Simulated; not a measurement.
# S4I4Nb2, r2SCAN: a self-consistent calculation at fixed positions

Program: an electronic-structure code (development build), plane waves with its own PAW datasets. The cell is a known structure type with other elements put in, then strained and with its atoms displaced. It was generated, and needn't be a real material.

## Input

Lengths are in Å, energies in eV and positions fractional. Keys for the starting density, mixing and convergence are left out.

```yaml
crystal:
  lattice:
    - [-0.726911, 0.004908, 6.823303]
    - [-0.390164, -6.141106, 3.40406]
    - [6.414709, 0.032743, 3.499625]
  atoms:
    - { symbol: S, position: [0.859184, 0.00335, 0.313317] }
    - { symbol: S, position: [0.124196, 0.035458, 0.730975] }
    - { symbol: I, position: [0.446917, 0.563672, 0.198737] }
    - { symbol: I, position: [0.006812, 0.565836, 0.728998] }
    - { symbol: I, position: [0.573489, 0.416927, 0.764996] }
    - { symbol: I, position: [0.976379, 0.455734, 0.25031] }
    - { symbol: Nb, position: [0.133613, 0.727233, 0.018029] }
    - { symbol: Nb, position: [0.881187, 0.2413, 0.997053] }
    - { symbol: S, position: [0.644791, 0.993959, 0.160917] }
    - { symbol: S, position: [0.385583, 0.968162, 0.83135] }
kpoints:
  mp_grid: { grid: [3, 3, 3], shift: [0.0, 0.5, 0.0] }
magnetization:
  spin_polarized: false
scf:
  occupations: { method: methfessel_paxton, width: 0.0308 }
  lower_state_search: "off"
hamiltonian:
  pseudopotentials: { kind: paw }
  xc: r2scan
basis:
  ecutwfc: 500
```

## Result

- Free energy: -42866.9337 eV per cell, -4286.6934 eV per atom (its zero depends on the PAW datasets)
- Energy extrapolated to zero smearing: -42866.9337 eV per cell
- Valence electrons: 118
- k-points at the start of the run: 14
- Spin: not polarised

Electrons near each atom are the smooth valence density's integral over a sphere (radii in Å: S 1.32, I 1.40, Nb 1.40). The spheres may overlap, only waves up to 11 Å⁻¹ are summed, and the values aren't ionic charges.

| Atom | Electrons |
|---|---|
| S 1 | 5.30 |
| S 2 | 5.71 |
| I 3 | 15.26 |
| I 4 | 15.10 |
| I 5 | 15.16 |
| I 6 | 15.18 |
| Nb 7 | 11.25 |
| Nb 8 | 11.40 |
| S 9 | 5.21 |
| S 10 | 5.38 |

Long-wave Fourier components of the smooth valence density, as the integral over the cell of the density times exp(-iG·r), in electrons:

| h k l | d, Å | Re | Im |
|---|---|---|---|
| 0 0 1 | 6.749 | 28.9 | 0.04 |
| 0 1 0 | 6.143 | -35.6 | 0.16 |
| 1 1 0 | 5.638 | 16.5 | 0.56 |
| 1 0 0 | 5.628 | 16.6 | 3.43 |
| 1 0 1 | 5.316 | 5.54 | -2.58 |
| 1 1 1 | 5.291 | 17.3 | -1.02 |
| 0 1 -1 | 4.564 | -6.01 | -0.44 |
| 0 1 1 | 4.523 | 2.01 | 2.02 |
| 1 1 -1 | 3.750 | 15.1 | -1.08 |
| 1 0 -1 | 3.736 | 0.31 | -1.10 |
| 1 0 2 | 3.469 | 2.61 | -1.86 |
| 1 1 2 | 3.453 | 13.5 | -0.36 |
| 1 2 0 | 3.443 | -15.2 | -5.29 |
| 1 -1 0 | 3.437 | -18.1 | -1.12 |

This state isn't known to be the ground state.
